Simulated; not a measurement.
# Ti4O10C2, r2SCAN: a self-consistent calculation at fixed positions

Program: an electronic-structure code (development build), plane waves with its own PAW datasets. The cell is a known structure type with other elements put in, at an estimated volume. It was generated, and needn't be a real material.

## Input

Lengths are in Å, energies in eV and positions fractional. Keys for the starting density, mixing and convergence are left out.

```yaml
crystal:
  lattice:
    - [1.94928237, 3.71953652, 3.16807786]
    - [1.94928237, -3.71953652, 3.16807786]
    - [3.27986363, 0.0, -6.33615673]
  atoms:
    - { symbol: Ti, position: [0.5, 0.5, 0.0] }
    - { symbol: Ti, position: [0.0, 0.0, 0.5] }
    - { symbol: Ti, position: [0.0, 0.5, 0.5] }
    - { symbol: Ti, position: [0.0, 0.5, 0.0] }
    - { symbol: O, position: [0.317, 0.805, 0.621] }
    - { symbol: O, position: [0.695, 0.183, 0.879] }
    - { symbol: O, position: [0.683, 0.195, 0.379] }
    - { symbol: O, position: [0.305, 0.817, 0.121] }
    - { symbol: O, position: [0.783, 0.803, 0.606] }
    - { symbol: O, position: [0.697, 0.717, 0.894] }
    - { symbol: O, position: [0.217, 0.197, 0.394] }
    - { symbol: O, position: [0.303, 0.283, 0.106] }
    - { symbol: O, position: [0.1175, 0.3825, 0.75] }
    - { symbol: O, position: [0.8825, 0.6175, 0.25] }
    - { symbol: C, position: [0.3744, 0.1256, 0.25] }
    - { symbol: C, position: [0.6256, 0.8744, 0.75] }
kpoints:
  mp_grid: { grid: [4, 4, 3], shift: [0.0, 0.0, 0.0] }
magnetization:
  spin_polarized: false
scf:
  occupations: { method: cold, width: 0.0404 }
  lower_state_search: "off"
hamiltonian:
  pseudopotentials: { kind: paw }
  xc: r2scan
basis:
  ecutwfc: 500
```

## Result

- Free energy: -16216.6759 eV per cell, -1013.5422 eV per atom (its zero depends on the PAW datasets)
- Energy extrapolated to zero smearing: -16216.6753 eV per cell
- Valence electrons: 116
- k-points at the start of the run: 17
- Spin: not polarised

Electrons near each atom are the smooth valence density's integral over a sphere (radii in Å: Ti 1.40, O 0.95, C 1.06). The spheres may overlap, only waves up to 11 Å⁻¹ are summed, and the values aren't ionic charges.

| Atom | Electrons |
|---|---|
| Ti 1 | 11.50 |
| Ti 2 | 11.50 |
| Ti 3 | 11.68 |
| Ti 4 | 11.68 |
| O 5 | 5.82 |
| O 6 | 5.82 |
| O 7 | 5.82 |
| O 8 | 5.82 |
| O 9 | 5.83 |
| O 10 | 5.83 |
| O 11 | 5.83 |
| O 12 | 5.83 |
| O 13 | 5.84 |
| O 14 | 5.84 |
| C 15 | 4.44 |
| C 16 | 4.44 |

Long-wave Fourier components of the smooth valence density, as its integral over the cell times exp(-iG·r), in electrons:

| h k l | d, Å | Re | Im |
|---|---|---|---|
| 0 1 0 | 4.841 | -13.5 | 0.00 |
| 1 0 0 | 4.841 | 13.5 | 0.00 |
| 0 1 -1 | 4.824 | -13.0 | 0.00 |
| 1 0 -1 | 4.824 | -13.0 | 0.00 |
| 1 -1 0 | 3.720 | -1.04 | 0.00 |
| 0 1 1 | 3.229 | -26.5 | 0.00 |
| 1 0 1 | 3.229 | -26.5 | 0.00 |
| 0 1 -2 | 3.214 | -27.4 | 0.00 |
| 1 0 -2 | 3.214 | 27.4 | 0.00 |
| 1 1 0 | 3.188 | -15.8 | 0.00 |
| 1 -1 1 | 3.178 | -15.6 | 0.00 |
| 1 -1 -1 | 3.178 | 15.6 | 0.00 |
| 1 1 -2 | 3.168 | 13.7 | 0.00 |
| 0 0 2 | 3.057 | 21.7 | 0.00 |

This state isn't known to be the ground state.
